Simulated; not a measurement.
# Rb2MoNaF6, PBE: a self-consistent calculation at fixed positions

Program: an electronic-structure code (development build), plane waves with its own PAW datasets. The cell is strained, with displaced atoms. It was generated, and needn't be a real material.

## Input

Lengths are in Å, energies in eV and positions fractional. Keys for the starting density, mixing and convergence are left out.

```yaml
crystal:
  lattice:
    - [0.094452, 4.151069, 4.219973]
    - [4.449783, -0.064898, 4.379323]
    - [4.52324, 4.383876, -0.138355]
  atoms:
    - { symbol: Rb, position: [0.239424, 0.235566, 0.251102] }
    - { symbol: Rb, position: [0.760088, 0.762037, 0.744108] }
    - { symbol: Mo, position: [0.956606, 0.008102, 0.027916] }
    - { symbol: Na, position: [0.509786, 0.520024, 0.501202] }
    - { symbol: F, position: [0.76022, 0.230303, 0.256707] }
    - { symbol: F, position: [0.243566, 0.802853, 0.209211] }
    - { symbol: F, position: [0.223591, 0.771954, 0.743696] }
    - { symbol: F, position: [0.744196, 0.233427, 0.759696] }
    - { symbol: F, position: [0.191168, 0.286662, 0.764682] }
    - { symbol: F, position: [0.754439, 0.765533, 0.234354] }
kpoints:
  mp_grid: { grid: [4, 4, 4], shift: [0.0, 0.5, 0.5] }
magnetization:
  spin_polarized: false
scf:
  occupations: { method: fermi_dirac }
  lower_state_search: "off"
hamiltonian:
  pseudopotentials: { kind: paw }
  xc: pbe
basis:
  ecutwfc: 420
```

## Result

- Free energy: -17835.0376 eV per cell, -1783.5038 eV per atom (its zero depends on the PAW datasets)
- Energy extrapolated to zero smearing: -17834.8365 eV per cell
- Valence electrons: 83
- k-points at the start of the run: 32
- Spin: not polarised

Electrons near each atom are the smooth valence density's integral over a sphere (radii in Å: Rb 1.40, Mo 1.40, Na 1.40, F 0.96). The spheres may overlap, only waves up to 11 Å⁻¹ are summed, and the values aren't ionic charges.

| Atom | Electrons |
|---|---|
| Rb 1 | 7.46 |
| Rb 2 | 7.47 |
| Mo 3 | 12.72 |
| Na 4 | 8.49 |
| F 5 | 6.72 |
| F 6 | 6.71 |
| F 7 | 6.68 |
| F 8 | 6.71 |
| F 9 | 6.67 |
| F 10 | 6.75 |

Long-wave Fourier components of the smooth valence density, as its integral over the cell times exp(-iG·r), in electrons:

| h k l | d, Å | Re | Im |
|---|---|---|---|
| 0 0 1 | 5.216 | 5.47 | -1.49 |
| 0 1 0 | 5.101 | 7.88 | 0.20 |
| 1 1 1 | 4.995 | 0.91 | 1.93 |
| 1 0 0 | 4.853 | 7.40 | 3.73 |
| 0 1 1 | 4.437 | 17.7 | -5.70 |
| 1 1 0 | 4.361 | 17.9 | 0.26 |
| 1 0 1 | 4.290 | 18.1 | 1.38 |
| 0 1 -1 | 3.169 | 13.3 | 4.19 |
| 1 1 2 | 3.146 | 12.3 | -3.75 |
| 1 2 1 | 3.121 | 11.4 | -1.56 |
| 1 0 -1 | 3.100 | 11.8 | -0.09 |
| 1 -1 0 | 3.026 | 11.1 | 4.10 |
| 2 1 1 | 2.958 | 11.0 | -0.67 |
| 0 1 2 | 2.705 | 2.82 | -2.15 |

This state isn't known to be the ground state.
